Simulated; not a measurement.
# W4Cu2I2, a composed functional: a self-consistent calculation at fixed positions

Program: an electronic-structure code (development build), plane waves with its own PAW datasets. The cell is a known structure type with other elements put in, at an estimated volume. It was generated, and needn't be a real material.

## Input

Lengths are in Å, energies in eV and positions fractional. Keys for the starting density, mixing and convergence are left out.

```yaml
crystal:
  lattice:
    - [4.116447, 0.0, 0.0]
    - [0.0, 4.116447, 0.0]
    - [0.0, 0.0, 9.717477]
  atoms:
    - { symbol: W, position: [0.25, 0.25, 0.6565] }
    - { symbol: W, position: [0.75, 0.75, 0.3435] }
    - { symbol: Cu, position: [0.75, 0.25, 0.0] }
    - { symbol: Cu, position: [0.25, 0.75, 0.0] }
    - { symbol: I, position: [0.25, 0.25, 0.2503] }
    - { symbol: I, position: [0.75, 0.75, 0.7497] }
    - { symbol: W, position: [0.75, 0.25, 0.5] }
    - { symbol: W, position: [0.25, 0.75, 0.5] }
kpoints:
  mp_grid: { grid: [5, 5, 2], shift: [0.0, 0.0, 0.0] }
magnetization:
  spin_polarized: false
scf:
  occupations: { method: fermi_dirac }
  lower_state_search: "off"
hamiltonian:
  pseudopotentials: { kind: paw }
  xc: { exchange: r2scan, correlation: pbe }
basis:
  ecutwfc: 500
```

## Result

- Free energy: -69887.3908 eV per cell, -8735.9238 eV per atom (its zero depends on the PAW datasets)
- Energy extrapolated to zero smearing: -69887.3373 eV per cell
- Valence electrons: 128
- k-points at the start of the run: 12
- Spin: not polarised

Electrons near each atom are the smooth valence density's integral over a sphere (radii in Å: W 1.40, Cu 1.40, I 1.40). The spheres may overlap, only waves up to 11 Å⁻¹ are summed, and the values aren't ionic charges.

| Atom | Electrons |
|---|---|
| W 1 | 12.77 |
| W 2 | 12.77 |
| Cu 3 | 18.05 |
| Cu 4 | 18.05 |
| I 5 | 15.13 |
| I 6 | 15.13 |
| W 7 | 12.86 |
| W 8 | 12.86 |

Long-wave Fourier components of the smooth valence density, as its integral over the cell times exp(-iG·r), in electrons:

| h k l | d, Å | Re | Im |
|---|---|---|---|
| 0 0 1 | 9.717 | -3.86 | 0.00 |
| 0 0 2 | 4.859 | 20.6 | 0.00 |
| 0 1 1 | 3.790 | -8.57 | 0.00 |
| 0 1 -1 | 3.790 | 8.57 | 0.00 |
| 1 0 1 | 3.790 | -8.57 | 0.00 |
| 1 0 -1 | 3.790 | 8.57 | 0.00 |
| 0 0 3 | 3.239 | 29.9 | 0.00 |
| 0 1 2 | 3.141 | -14.6 | 0.00 |
| 0 1 -2 | 3.141 | 14.6 | 0.00 |
| 1 0 2 | 3.141 | -14.6 | 0.00 |
| 1 0 -2 | 3.141 | 14.6 | 0.00 |
| 1 1 0 | 2.911 | 9.15 | 0.00 |
| 1 -1 0 | 2.911 | -9.15 | 0.00 |
| 1 1 1 | 2.788 | 22.3 | 0.00 |

This state isn't known to be the ground state.
